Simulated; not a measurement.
# Si2K4, PBE0: a self-consistent calculation at fixed positions

Program: an electronic-structure code (development build), plane waves with its own PAW datasets. The cell is a known structure type with other elements put in, at an estimated volume. It was generated, and needn't be a real material.

## Input

Lengths are in Å, energies in eV and positions fractional. Keys for the starting density, mixing and convergence are left out.

```yaml
crystal:
  lattice:
    - [-3.780959, 3.780959, 3.221421]
    - [3.780959, -3.780959, 3.221421]
    - [3.780959, 3.780959, -3.221421]
  atoms:
    - { symbol: Si, position: [0.25, 0.25, 0.0] }
    - { symbol: Si, position: [0.75, 0.75, 0.0] }
    - { symbol: K, position: [0.6692, 0.1692, 0.8384] }
    - { symbol: K, position: [0.1692, 0.3308, 0.5] }
    - { symbol: K, position: [0.3308, 0.8308, 0.1616] }
    - { symbol: K, position: [0.8308, 0.6692, 0.5] }
kpoints:
  mp_grid: { grid: [2, 2, 2], shift: [0, 0, 0] }
magnetization:
  spin_polarized: false
scf:
  occupations: { method: gaussian, width: 0.021 }
hamiltonian:
  pseudopotentials: { kind: paw }
  xc: pbe0
basis:
  ecutwfc: 420
```

## Result

The hybrid ran on the mesh above. Its free energy and density were then corrected to a 4×4×4 mesh, by adding the change that a PBE run showed between the two meshes.

- Free energy: -7424.9933 eV per cell, -1237.4989 eV per atom (its zero depends on the PAW datasets)
- Valence electrons: 44
- k-points at the start of the run: 4
- Spin: not polarised

Electrons near each atom are the smooth valence density's integral over a sphere (radii in Å: Si 1.40, K 1.40). The spheres may overlap, only waves up to 11 Å⁻¹ are summed, and the values aren't ionic charges.

| Atom | Electrons |
|---|---|
| Si 1 | 2.94 |
| Si 2 | 2.94 |
| K 3 | 7.90 |
| K 4 | 7.90 |
| K 5 | 7.90 |
| K 6 | 7.90 |

Long-wave Fourier components of the smooth valence density, as its integral over the cell times exp(-iG·r), in electrons:

| h k l | d, Å | Re | Im |
|---|---|---|---|
| 1 -1 0 | 5.347 | -0.88 | 0.00 |
| 0 0 1 | 5.347 | -0.88 | 0.00 |
| 1 -1 1 | 3.781 | -9.25 | 0.00 |
| 1 -1 -1 | 3.781 | -9.25 | 0.00 |
| 1 1 -1 | 3.221 | 18.6 | 0.00 |
| 0 1 1 | 2.994 | 15.0 | 0.00 |
| 0 1 -2 | 2.994 | -15.0 | 0.00 |
| 1 0 1 | 2.994 | -15.0 | 0.00 |
| 1 0 -2 | 2.994 | 15.0 | 0.00 |
| 1 -2 0 | 2.994 | -15.0 | 0.00 |
| 1 -2 1 | 2.994 | 15.0 | 0.00 |
| 2 -1 0 | 2.994 | 15.0 | 0.00 |
| 2 -1 -1 | 2.994 | -15.0 | 0.00 |
| 0 2 -1 | 2.759 | -6.02 | 0.00 |

This state isn't known to be the ground state.
